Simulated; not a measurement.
# Bi2O9PbNb2, r2SCAN: a self-consistent calculation at fixed positions

Program: an electronic-structure code (development build), plane waves with its own PAW datasets. The cell is strained, with displaced atoms. It was generated, and needn't be a real material.

## Input

Lengths are in Å, energies in eV and positions fractional. Keys for the starting density, mixing and convergence are left out.

```yaml
crystal:
  lattice:
    - [-2.778555, 2.739835, -0.004216]
    - [3.028582, 0.229968, 12.681078]
    - [2.723597, 2.684987, 0.115178]
  atoms:
    - { symbol: Bi, position: [0.20277, 0.401055, 0.792137] }
    - { symbol: Bi, position: [0.796346, 0.590431, 0.205918] }
    - { symbol: O, position: [0.248142, 0.496725, 0.251552] }
    - { symbol: O, position: [0.491448, 0.997725, 0.489287] }
    - { symbol: Pb, position: [0.003271, 0.00491, 0.991335] }
    - { symbol: O, position: [0.077343, 0.178695, 0.407322] }
    - { symbol: O, position: [0.421317, 0.824678, 0.091425] }
    - { symbol: Nb, position: [0.413318, 0.819079, 0.590265] }
    - { symbol: Nb, position: [0.596577, 0.179359, 0.407756] }
    - { symbol: O, position: [0.324917, 0.649743, 0.673781] }
    - { symbol: O, position: [0.667717, 0.349075, 0.318718] }
    - { symbol: O, position: [0.891026, 0.822904, 0.595215] }
    - { symbol: O, position: [0.589143, 0.178715, 0.902984] }
    - { symbol: O, position: [0.73899, 0.498346, 0.761101] }
kpoints:
  mp_grid: { grid: [5, 2, 5], shift: [0.5, 0.0, 0.0] }
magnetization:
  spin_polarized: false
scf:
  occupations: { method: fermi_dirac }
  lower_state_search: "off"
hamiltonian:
  pseudopotentials: { kind: paw }
  xc: r2scan
basis:
  ecutwfc: 500
```

## Result

- Free energy: -50991.2449 eV per cell, -3642.2318 eV per atom (its zero depends on the PAW datasets)
- Energy extrapolated to zero smearing: -50991.2419 eV per cell
- Valence electrons: 124
- k-points at the start of the run: 26
- Spin: not polarised

Electrons near each atom are the smooth valence density's integral over a sphere (radii in Å: Bi 1.40, O 0.95, Pb 1.40, Nb 1.40). The spheres may overlap, only waves up to 11 Å⁻¹ are summed, and the values aren't ionic charges.

| Atom | Electrons |
|---|---|
| Bi 1 | 12.62 |
| Bi 2 | 12.64 |
| O 3 | 5.74 |
| O 4 | 5.64 |
| Pb 5 | 11.74 |
| O 6 | 5.82 |
| O 7 | 5.85 |
| Nb 8 | 12.01 |
| Nb 9 | 12.00 |
| O 10 | 5.57 |
| O 11 | 5.57 |
| O 12 | 5.82 |
| O 13 | 5.85 |
| O 14 | 5.74 |

Long-wave Fourier components of the smooth valence density, as its integral over the cell times exp(-iG·r), in electrons:

| h k l | d, Å | Re | Im |
|---|---|---|---|
| 0 1 0 | 12.604 | -2.36 | -1.17 |
| 0 2 0 | 6.302 | 6.68 | 0.35 |
| 0 3 0 | 4.201 | -18.4 | -0.44 |
| 1 -1 0 | 3.857 | -8.08 | 1.34 |
| 1 0 0 | 3.855 | -9.64 | 1.03 |
| 0 1 1 | 3.810 | -8.84 | -0.11 |
| 0 0 1 | 3.743 | -8.69 | 0.19 |
| 0 2 1 | 3.558 | 1.37 | -1.06 |
| 1 -2 0 | 3.541 | 1.05 | 0.92 |
| 1 1 0 | 3.537 | 0.99 | -1.12 |
| 0 1 -1 | 3.401 | 1.34 | -0.90 |
| 0 4 0 | 3.151 | -4.99 | -1.44 |
| 0 3 1 | 3.136 | 25.7 | 0.57 |
| 1 -3 0 | 3.088 | 25.9 | -2.43 |

This state isn't known to be the ground state.
